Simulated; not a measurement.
# TmIr, PBE: a self-consistent calculation at fixed positions

Program: an electronic-structure code (development build), plane waves with its own PAW datasets. The cell is a known structure type with other elements put in, at an estimated volume. It was generated, and needn't be a real material.

## Input

Lengths are in Å, energies in eV and positions fractional. Keys for the starting density, mixing and convergence are left out.

```yaml
crystal:
  lattice:
    - [3.426781, 0.0, 0.0]
    - [0.0, 3.426781, 0.0]
    - [0.0, 0.0, 3.426781]
  atoms:
    - { symbol: Tm, position: [0.5, 0.5, 0.5] }
    - { symbol: Ir, position: [0.0, 0.0, 0.0] }
kpoints:
  mp_grid: { grid: [5, 5, 5], shift: [0.0, 0.0, 0.0] }
magnetization:
  spin_polarized: false
scf:
  occupations: { method: fermi_dirac }
  lower_state_search: "off"
hamiltonian:
  pseudopotentials: { kind: paw }
  xc: pbe
basis:
  ecutwfc: 420
```

## Result

- Free energy: -24847.6896 eV per cell, -12423.8448 eV per atom (its zero depends on the PAW datasets)
- Energy extrapolated to zero smearing: -24847.4785 eV per cell
- Valence electrons: 40
- k-points at the start of the run: 10
- Spin: not polarised

Electrons near each atom are the smooth valence density's integral over a sphere (radii in Å: Tm 1.40, Ir 1.40). The spheres may overlap, only waves up to 11 Å⁻¹ are summed, and the values aren't ionic charges.

| Atom | Electrons |
|---|---|
| Tm 1 | 20.98 |
| Ir 2 | 15.77 |

Long-wave Fourier components of the smooth valence density, as its integral over the cell times exp(-iG·r), in electrons:

| h k l | d, Å | Re | Im |
|---|---|---|---|
| 0 0 1 | 3.427 | -5.67 | 0.00 |
| 0 1 0 | 3.427 | -5.67 | 0.00 |
| 1 0 0 | 3.427 | -5.67 | 0.00 |
| 0 1 1 | 2.423 | 21.4 | 0.00 |
| 0 1 -1 | 2.423 | 21.4 | 0.00 |
| 1 0 1 | 2.423 | 21.4 | 0.00 |
| 1 0 -1 | 2.423 | 21.4 | 0.00 |
| 1 1 0 | 2.423 | 21.4 | 0.00 |
| 1 -1 0 | 2.423 | 21.4 | 0.00 |
| 1 1 1 | 1.978 | -5.94 | 0.00 |
| 1 1 -1 | 1.978 | -5.94 | 0.00 |
| 1 -1 1 | 1.978 | -5.94 | 0.00 |
| 1 -1 -1 | 1.978 | -5.94 | 0.00 |
| 0 0 2 | 1.713 | 13.8 | 0.00 |

This state isn't known to be the ground state.
